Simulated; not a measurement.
# S2BrFe2, r2SCAN +U: a self-consistent calculation at fixed positions

Program: an electronic-structure code (development build), plane waves with its own PAW datasets. The cell is a known structure type with other elements put in, at an estimated volume. It was generated, and needn't be a real material.

## Input

Lengths are in Å, energies in eV and positions fractional. Keys for the starting density, mixing and convergence are left out.

```yaml
crystal:
  lattice:
    - [0.0, 3.75920473, 0.0]
    - [3.75920473, 0.0, 0.0]
    - [1.87960236, 1.87960236, -6.36070184]
  atoms:
    - { symbol: S, position: [0.36, 0.36, 0.28] }
    - { symbol: S, position: [0.64, 0.64, 0.72] }
    - { symbol: Br, position: [0.0, 0.0, 0.0] }
    - { symbol: Fe, position: [0.75, 0.25, 0.5] }
    - { symbol: Fe, position: [0.25, 0.75, 0.5] }
kpoints:
  mp_grid: { grid: [5, 5, 3], shift: [0.5, 0.5, 0.0] }
magnetization:
  spin_polarized: true
scf:
  occupations: { method: fermi_dirac, width: 0.0112 }
hamiltonian:
  pseudopotentials: { kind: paw }
  xc: r2scan
  hubbard:
    projectors: all-electron-ortho-atomic
    sites: [{ species: Fe, l: d, u_eff: 1.62 }]
basis:
  ecutwfc: 500
```

## Result

- Free energy: -13575.5803 eV per cell, -2715.1161 eV per atom (its zero depends on the PAW datasets)
- Energy extrapolated to zero smearing: -13575.5801 eV per cell
- Valence electrons: 51
- k-points at the start of the run: 38 (the crystal's symmetry wasn't imposed)
- Spin: collinear
- Total spin moment of the cell: about 1.0 μB

Electrons near each atom are the smooth valence density's integral over a sphere (radii in Å: S 1.32, Br 1.40, Fe 1.40). The spheres may overlap, only waves up to 11 Å⁻¹ are summed, and the values aren't ionic charges. The spin moments are the program's own, from other spheres that don't overlap.

| Atom | Electrons | Spin moment, μB |
|---|---|---|
| S 1 | 5.43 | 0.13 |
| S 2 | 5.43 | 0.13 |
| Br 3 | 6.04 | 0.19 |
| Fe 4 | 15.64 | 3.39 |
| Fe 5 | 15.74 | -2.93 |

Long-wave Fourier components of the smooth valence density, as its integral over the cell times exp(-iG·r), in electrons:

| h k l | d, Å | Re | Im |
|---|---|---|---|
| 0 0 1 | 6.361 | -25.1 | 0.00 |
| 0 1 0 | 3.605 | -0.42 | 0.10 |
| 1 0 0 | 3.605 | -0.42 | -0.10 |
| 0 1 1 | 3.605 | -0.42 | -0.10 |
| 1 0 1 | 3.605 | -0.42 | 0.10 |
| 0 0 2 | 3.180 | 21.4 | 0.00 |
| 0 1 -1 | 2.813 | 6.67 | -0.04 |
| 1 0 -1 | 2.813 | 6.67 | 0.04 |
| 0 1 2 | 2.813 | 6.67 | 0.04 |
| 1 0 2 | 2.813 | 6.67 | -0.04 |
| 1 1 1 | 2.658 | -14.8 | 0.00 |
| 1 -1 0 | 2.658 | -14.7 | 0.00 |
| 1 1 0 | 2.453 | 21.0 | 0.00 |
| 1 -1 1 | 2.453 | 21.0 | 0.00 |

This state isn't known to be the ground state.
